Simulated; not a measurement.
# Sr11S12, PBE: a self-consistent calculation at fixed positions

Program: an electronic-structure code (development build), plane waves with its own PAW datasets. The cell is a crystal's, with a point defect. It was generated, and needn't be a real material.

## Input

Lengths are in Å, energies in eV and positions fractional. Keys for the starting density, mixing and convergence are left out.

```yaml
crystal:
  lattice:
    - [0.0, 6.04540758, 6.04540758]
    - [6.04540758, 0.0, 6.04540758]
    - [9.06811137, 9.06811137, 0.0]
  atoms:
    - { symbol: Sr, position: [0.0, 0.0, 0.333333333] }
    - { symbol: Sr, position: [0.0, 0.0, 0.666666667] }
    - { symbol: Sr, position: [0.0, 0.5, 0.0] }
    - { symbol: Sr, position: [0.0, 0.5, 0.333333333] }
    - { symbol: Sr, position: [0.0, 0.5, 0.666666667] }
    - { symbol: Sr, position: [0.5, 0.0, 0.0] }
    - { symbol: Sr, position: [0.5, 0.0, 0.333333333] }
    - { symbol: Sr, position: [0.5, 0.0, 0.666666667] }
    - { symbol: Sr, position: [0.5, 0.5, 0.0] }
    - { symbol: Sr, position: [0.5, 0.5, 0.333333333] }
    - { symbol: Sr, position: [0.5, 0.5, 0.666666667] }
    - { symbol: S, position: [0.25, 0.25, 0.166666667] }
    - { symbol: S, position: [0.25, 0.25, 0.5] }
    - { symbol: S, position: [0.25, 0.25, 0.833333333], spin: 0.1667 }
    - { symbol: S, position: [0.25, 0.75, 0.166666667], spin: 0.1667 }
    - { symbol: S, position: [0.25, 0.75, 0.5] }
    - { symbol: S, position: [0.25, 0.75, 0.833333333], spin: 0.1667 }
    - { symbol: S, position: [0.75, 0.25, 0.166666667], spin: 0.1667 }
    - { symbol: S, position: [0.75, 0.25, 0.5] }
    - { symbol: S, position: [0.75, 0.25, 0.833333333], spin: 0.1667 }
    - { symbol: S, position: [0.75, 0.75, 0.166666667], spin: 0.1667 }
    - { symbol: S, position: [0.75, 0.75, 0.5] }
    - { symbol: S, position: [0.75, 0.75, 0.833333333] }
kpoints:
  mp_grid: { grid: [3, 3, 2], shift: [0.0, 0.0, 0.5] }
magnetization:
  spin_polarized: true
scf:
  occupations: { method: fermi_dirac }
hamiltonian:
  pseudopotentials: { kind: paw }
  xc: pbe
basis:
  ecutwfc: 420
total_charge: -1
```

## Result

- Free energy: -49850.7767 eV per cell, -2167.4251 eV per atom (its zero depends on the PAW datasets)
- Energy extrapolated to zero smearing: -49850.6333 eV per cell
- Valence electrons: 183
- k-points at the start of the run: 6
- Spin: collinear, with every site's spin moment under 0.01 μB

Electrons near each atom are the smooth valence density's integral over a sphere (radii in Å: Sr 1.40, S 1.32). The spheres may overlap, only waves up to 11 Å⁻¹ are summed, and the values aren't ionic charges.

| Atom | Electrons |
|---|---|
| Sr 1 | 8.04 |
| Sr 2 | 8.04 |
| Sr 3 | 8.03 |
| Sr 4 | 8.04 |
| Sr 5 | 8.04 |
| Sr 6 | 8.03 |
| Sr 7 | 8.04 |
| Sr 8 | 8.04 |
| Sr 9 | 8.04 |
| Sr 10 | 8.05 |
| Sr 11 | 8.05 |
| S 12 | 5.37 |
| S 13 | 5.37 |
| S 14 | 5.30 |
| S 15 | 5.30 |
| S 16 | 5.37 |
| S 17 | 5.30 |
| S 18 | 5.30 |
| S 19 | 5.37 |
| S 20 | 5.30 |
| S 21 | 5.30 |
| S 22 | 5.37 |
| S 23 | 5.37 |

Long-wave Fourier components of the smooth valence density, as its integral over the cell times exp(-iG·r), in electrons:

| h k l | d, Å | Re | Im |
|---|---|---|---|
| 0 0 1 | 10.471 | -9.00 | 0.00 |
| 1 1 1 | 7.404 | -8.34 | 0.00 |
| 1 0 0 | 6.981 | -8.23 | 0.00 |
| 1 0 1 | 6.981 | -8.13 | 0.00 |
| 0 1 0 | 6.981 | -8.23 | 0.00 |
| 0 1 1 | 6.981 | -8.13 | 0.00 |
| 1 1 0 | 6.045 | -7.64 | 0.00 |
| 1 1 2 | 6.045 | -7.81 | 0.00 |
| 0 0 2 | 5.236 | -7.39 | 0.00 |
| 0 1 -1 | 5.079 | -7.13 | 0.00 |
| 1 0 2 | 5.079 | -6.99 | 0.00 |
| 1 0 -1 | 5.079 | -7.13 | 0.00 |
| 0 1 2 | 5.079 | -6.99 | 0.00 |
| 1 1 3 | 4.275 | -6.31 | 0.00 |

This state isn't known to be the ground state.
